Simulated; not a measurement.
# Si8C7, PBE: a self-consistent calculation at fixed positions

Program: an electronic-structure code (development build), plane waves with its own PAW datasets. The cell is a crystal's, with a point defect. It was generated, and needn't be a real material.

## Input

Lengths are in Å, energies in eV and positions fractional. Keys for the starting density, mixing and convergence are left out.

```yaml
crystal:
  lattice:
    - [0.0, 4.37624984, 4.37624984]
    - [4.37624984, 0.0, 4.37624984]
    - [4.37624984, 4.37624984, 0.0]
  atoms:
    - { symbol: Si, position: [0.0, 0.0, 0.0] }
    - { symbol: Si, position: [0.0, 0.0, 0.5] }
    - { symbol: Si, position: [0.0, 0.5, 0.0] }
    - { symbol: Si, position: [0.999646898, 0.500117701, 0.500117701], spin: 0.25 }
    - { symbol: Si, position: [0.5, 0.0, 0.0] }
    - { symbol: Si, position: [0.500117701, 0.999646898, 0.500117701], spin: 0.25 }
    - { symbol: Si, position: [0.500117701, 0.500117701, 0.999646898], spin: 0.25 }
    - { symbol: Si, position: [0.500117701, 0.500117701, 0.500117701], spin: 0.25 }
    - { symbol: C, position: [0.125, 0.125, 0.125] }
    - { symbol: C, position: [0.125, 0.125, 0.625] }
    - { symbol: C, position: [0.125, 0.625, 0.125] }
    - { symbol: C, position: [0.125, 0.625, 0.625] }
    - { symbol: C, position: [0.625, 0.125, 0.125] }
    - { symbol: C, position: [0.625, 0.125, 0.625] }
    - { symbol: C, position: [0.625, 0.625, 0.125] }
kpoints:
  mp_grid: { grid: [4, 4, 4], shift: [0.0, 0.0, 0.0] }
magnetization:
  spin_polarized: true
scf:
  occupations: { method: fermi_dirac, width: 0.0104 }
hamiltonian:
  pseudopotentials: { kind: paw }
  xc: pbe
basis:
  ecutwfc: 420
total_charge: 1
```

## Result

- Free energy: -6852.9850 eV per cell, -456.8657 eV per atom (its zero depends on the PAW datasets)
- Energy extrapolated to zero smearing: -6852.9837 eV per cell
- Valence electrons: 59
- k-points at the start of the run: 8
- Spin: collinear, with every site's spin moment under 0.01 μB

Electrons near each atom are the smooth valence density's integral over a sphere (radii in Å: Si 1.40, C 1.06). The spheres may overlap, only waves up to 11 Å⁻¹ are summed, and the values aren't ionic charges.

| Atom | Electrons |
|---|---|
| Si 1 | 4.42 |
| Si 2 | 4.42 |
| Si 3 | 4.42 |
| Si 4 | 3.95 |
| Si 5 | 4.42 |
| Si 6 | 3.95 |
| Si 7 | 3.95 |
| Si 8 | 3.95 |
| C 9 | 4.20 |
| C 10 | 4.17 |
| C 11 | 4.17 |
| C 12 | 4.17 |
| C 13 | 4.17 |
| C 14 | 4.17 |
| C 15 | 4.17 |

Long-wave Fourier components of the smooth valence density, as its integral over the cell times exp(-iG·r), in electrons:

| h k l | d, Å | Re | Im |
|---|---|---|---|
| 0 0 1 | 5.053 | 2.48 | -2.45 |
| 0 1 0 | 5.053 | 2.48 | -2.45 |
| 1 0 0 | 5.053 | 2.48 | -2.45 |
| 1 1 1 | 5.053 | -2.48 | -2.45 |
| 0 1 1 | 4.376 | 0.00 | 3.21 |
| 1 0 1 | 4.376 | 0.00 | 3.21 |
| 1 1 0 | 4.376 | 0.00 | 3.21 |
| 0 1 -1 | 3.095 | -2.51 | 0.00 |
| 1 0 -1 | 3.095 | -2.51 | 0.00 |
| 1 1 2 | 3.095 | 2.51 | 0.00 |
| 1 2 1 | 3.095 | 2.51 | 0.00 |
| 1 -1 0 | 3.095 | -2.51 | 0.00 |
| 2 1 1 | 3.095 | 2.51 | 0.00 |
| 0 1 2 | 2.639 | -1.44 | -1.52 |

This state isn't known to be the ground state.
